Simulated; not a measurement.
# Ir4Sr2B4, r2SCAN: a self-consistent calculation at fixed positions

Program: an electronic-structure code (development build), plane waves with its own PAW datasets. The cell is a known structure type with other elements put in, at an estimated volume. It was generated, and needn't be a real material.

## Input

Lengths are in Å, energies in eV and positions fractional. Keys for the starting density, mixing and convergence are left out.

```yaml
crystal:
  lattice:
    - [0.0, 4.762674, 3.034754]
    - [0.0, -4.762674, 3.034754]
    - [5.407731, 0.0, -3.034754]
  atoms:
    - { symbol: Ir, position: [0.3699, 0.3699, 0.7398] }
    - { symbol: Ir, position: [0.6301, 0.6301, 0.2602] }
    - { symbol: Ir, position: [0.3801, 0.8801, 0.7602] }
    - { symbol: Ir, position: [0.1199, 0.6199, 0.2398] }
    - { symbol: Sr, position: [0.0, 0.0, 0.0] }
    - { symbol: Sr, position: [0.75, 0.25, 0.5] }
    - { symbol: B, position: [0.328, 0.672, 0.0] }
    - { symbol: B, position: [0.672, 0.328, 0.0] }
    - { symbol: B, position: [0.422, 0.578, 0.5] }
    - { symbol: B, position: [0.078, 0.922, 0.5] }
kpoints:
  mp_grid: { grid: [4, 4, 4], shift: [0.5, 0.5, 0.5] }
magnetization:
  spin_polarized: false
scf:
  occupations: { method: fermi_dirac, width: 0.0821 }
  lower_state_search: "off"
hamiltonian:
  pseudopotentials: { kind: paw }
  xc: r2scan
basis:
  ecutwfc: 500
```

## Result

- Free energy: -55538.5778 eV per cell, -5553.8578 eV per atom (its zero depends on the PAW datasets)
- Energy extrapolated to zero smearing: -55538.5533 eV per cell
- Valence electrons: 100
- k-points at the start of the run: 15
- Spin: not polarised

Electrons near each atom are the smooth valence density's integral over a sphere (radii in Å: Ir 1.40, Sr 1.40, B 1.15). The spheres may overlap, only waves up to 11 Å⁻¹ are summed, and the values aren't ionic charges.

| Atom | Electrons |
|---|---|
| Ir 1 | 16.37 |
| Ir 2 | 16.37 |
| Ir 3 | 16.37 |
| Ir 4 | 16.37 |
| Sr 5 | 8.10 |
| Sr 6 | 8.10 |
| B 7 | 3.08 |
| B 8 | 3.08 |
| B 9 | 3.08 |
| B 10 | 3.08 |

Long-wave Fourier components of the smooth valence density, as its integral over the cell times exp(-iG·r), in electrons:

| h k l | d, Å | Re | Im |
|---|---|---|---|
| 1 0 0 | 4.627 | -13.6 | -13.6 |
| 1 0 -1 | 4.627 | -13.6 | 13.6 |
| 0 1 0 | 4.627 | -13.6 | 13.6 |
| 0 1 -1 | 4.627 | -13.6 | -13.6 |
| 1 -1 1 | 3.574 | 4.12 | 0.00 |
| 1 -1 -1 | 3.574 | 4.12 | 0.00 |
| 0 1 1 | 2.947 | 18.4 | 18.4 |
| 0 1 -2 | 2.947 | 18.4 | -18.4 |
| 1 0 1 | 2.947 | 18.4 | -18.4 |
| 1 0 -2 | 2.947 | 18.4 | 18.4 |
| 2 -1 0 | 2.723 | -5.99 | 5.99 |
| 2 -1 -1 | 2.723 | -5.99 | -5.99 |
| 1 -2 0 | 2.723 | -5.99 | 5.99 |
| 1 -2 1 | 2.723 | -5.99 | -5.99 |

This state isn't known to be the ground state.
